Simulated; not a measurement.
# O6Sr2CuI, a composed functional: a self-consistent calculation at fixed positions

Program: an electronic-structure code (development build), plane waves with its own PAW datasets. The cell is a known structure type with other elements put in, then strained and with its atoms displaced. It was generated, and needn't be a real material.

## Input

Lengths are in Å, energies in eV and positions fractional. Keys for the starting density, mixing and convergence are left out.

```yaml
crystal:
  lattice:
    - [-0.123088, 5.677583, -0.019485]
    - [5.68778, -0.123088, -0.0534]
    - [2.82397, 2.792435, -4.542503]
  atoms:
    - { symbol: O, position: [0.215168, 0.331322, 0.971522] }
    - { symbol: O, position: [0.325433, 0.814564, 0.967401] }
    - { symbol: O, position: [0.788386, 0.711255, 0.994369] }
    - { symbol: O, position: [0.702533, 0.208751, 0.993378] }
    - { symbol: O, position: [0.319779, 0.276842, 0.444157] }
    - { symbol: O, position: [0.712193, 0.717218, 0.540656] }
    - { symbol: Sr, position: [0.734648, 0.241347, 0.493782] }
    - { symbol: Sr, position: [0.244815, 0.784045, 0.493807] }
    - { symbol: Cu, position: [0.988995, 0.994194, 0.006495] }
    - { symbol: I, position: [0.477055, 0.470381, 0.016182] }
kpoints:
  mp_grid: { grid: [4, 4, 4], shift: [0.0, 0.0, 0.0] }
magnetization:
  spin_polarized: false
scf:
  occupations: { method: fermi_dirac, width: 0.0169 }
  lower_state_search: "off"
hamiltonian:
  pseudopotentials: { kind: paw }
  xc:
    exchange: { pbe: { weight: 1.0, kappa: 0.759, mu: 0.1225 } }
    correlation: pbe
basis:
  ecutwfc: 420
```

## Result

- Free energy: -24327.0184 eV per cell, -2432.7018 eV per atom (its zero depends on the PAW datasets)
- Energy extrapolated to zero smearing: -24327.0177 eV per cell
- Valence electrons: 92
- k-points at the start of the run: 36
- Spin: not polarised

Electrons near each atom are the smooth valence density's integral over a sphere (radii in Å: O 0.95, Sr 1.40, Cu 1.40, I 1.40). The spheres may overlap, only waves up to 11 Å⁻¹ are summed, and the values aren't ionic charges.

| Atom | Electrons |
|---|---|
| O 1 | 5.72 |
| O 2 | 5.55 |
| O 3 | 5.58 |
| O 4 | 5.61 |
| O 5 | 5.63 |
| O 6 | 5.53 |
| Sr 7 | 8.00 |
| Sr 8 | 7.97 |
| Cu 9 | 18.46 |
| I 10 | 15.75 |

Long-wave Fourier components of the smooth valence density, as its integral over the cell times exp(-iG·r), in electrons:

| h k l | d, Å | Re | Im |
|---|---|---|---|
| 0 1 1 | 4.848 | 0.00 | -0.92 |
| 1 0 1 | 4.817 | 4.49 | 0.13 |
| 1 0 0 | 4.785 | -1.90 | 0.11 |
| 0 1 0 | 4.766 | 3.33 | -1.53 |
| 0 0 1 | 4.505 | 26.9 | -0.49 |
| 1 -1 0 | 4.105 | 24.2 | -1.86 |
| 1 1 1 | 3.931 | 23.5 | 3.16 |
| 1 -1 -1 | 3.047 | 24.5 | 5.34 |
| 1 -1 1 | 3.022 | 22.3 | 1.42 |
| 1 1 2 | 2.989 | 22.8 | 2.05 |
| 1 1 0 | 2.936 | 22.5 | 5.30 |
| 0 2 1 | 2.841 | 26.2 | 3.94 |
| 2 0 1 | 2.837 | 25.7 | 3.03 |
| 0 1 2 | 2.676 | 8.66 | -0.03 |

This state isn't known to be the ground state.
